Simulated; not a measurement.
# Cr8As4, a composed functional: a self-consistent calculation at fixed positions

Program: an electronic-structure code (development build), plane waves with its own PAW datasets. The cell is a slab in vacuum. It was generated, and needn't be a real material.

## Input

Lengths are in Å, energies in eV and positions fractional. Keys for the starting density, mixing and convergence are left out.

```yaml
crystal:
  lattice:
    - [3.604644, 0.0, 0.0]
    - [0.087455, 6.420171, 0.0]
    - [0.0, 0.0, 22.78277162]
  atoms:
    - { symbol: Cr, position: [0.99796, 0.984209, 0.46510129] }
    - { symbol: Cr, position: [0.915858, 0.012037, 0.62318896] }
    - { symbol: Cr, position: [0.544259, 0.986152, 0.37308894] }
    - { symbol: Cr, position: [0.450867, 0.978871, 0.54073901] }
    - { symbol: Cr, position: [0.951896, 0.678309, 0.3962976] }
    - { symbol: Cr, position: [0.994129, 0.672225, 0.53924915] }
    - { symbol: Cr, position: [0.472346, 0.318513, 0.45568272] }
    - { symbol: Cr, position: [0.476501, 0.323242, 0.62691107] }
    - { symbol: As, position: [0.019772, 0.256166, 0.38871901] }
    - { symbol: As, position: [0.986273, 0.249015, 0.53427109] }
    - { symbol: As, position: [0.500935, 0.689974, 0.46078717] }
    - { symbol: As, position: [0.463797, 0.734198, 0.60566733] }
kpoints:
  mp_grid: { grid: [5, 3, 1], shift: [0.0, 0.5, 0.0] }
magnetization:
  spin_polarized: false
scf:
  occupations: { method: fermi_dirac }
  lower_state_search: "off"
hamiltonian:
  pseudopotentials: { kind: paw }
  xc: { exchange: { slater: 0.75, pbe: 0.25 }, correlation: lda }
efield:
  axis: 3
  dipole_correction: true
  amplitude: 0.086
basis:
  ecutwfc: 420
```

## Result

- Free energy: -45948.3809 eV per cell, -3829.0317 eV per atom (its zero depends on the PAW datasets)
- Energy extrapolated to zero smearing: -45948.0106 eV per cell
- Valence electrons: 172
- k-points at the start of the run: 8
- Spin: not polarised

Electrons near each atom are the smooth valence density's integral over a sphere (radii in Å: Cr 1.40, As 1.40). The spheres may overlap, only waves up to 11 Å⁻¹ are summed, and the values aren't ionic charges.

| Atom | Electrons |
|---|---|
| Cr 1 | 13.95 |
| Cr 2 | 13.34 |
| Cr 3 | 13.23 |
| Cr 4 | 14.14 |
| Cr 5 | 13.55 |
| Cr 6 | 13.66 |
| Cr 7 | 13.68 |
| Cr 8 | 12.95 |
| As 9 | 14.42 |
| As 10 | 14.50 |
| As 11 | 14.73 |
| As 12 | 14.62 |

Long-wave Fourier components of the smooth valence density, as the integral over the cell of the density times exp(-iG·r), in electrons:

| h k l | d, Å | Re | Im |
|---|---|---|---|
| 0 0 1 | 22.783 | -146 | 0.47 |
| 0 0 2 | 11.391 | 82.7 | 0.42 |
| 0 0 3 | 7.594 | -14.0 | -2.67 |
| 0 1 0 | 6.420 | 21.3 | 1.82 |
| 0 1 1 | 6.179 | -17.5 | -2.72 |
| 0 1 -1 | 6.179 | -16.2 | -3.45 |
| 0 0 4 | 5.696 | -29.2 | 4.72 |
| 0 1 2 | 5.593 | 8.58 | 3.39 |
| 0 1 -2 | 5.593 | 4.43 | 7.54 |
| 0 1 3 | 4.903 | -0.79 | -0.90 |
| 0 1 -3 | 4.903 | 6.96 | -11.1 |
| 0 0 5 | 4.557 | 35.0 | -4.70 |
| 0 1 4 | 4.261 | -1.70 | -5.05 |
| 0 1 -4 | 4.261 | -10.6 | 10.6 |

This state isn't known to be the ground state. Spin polarisation was switched off, and a magnetic state may lie much lower.
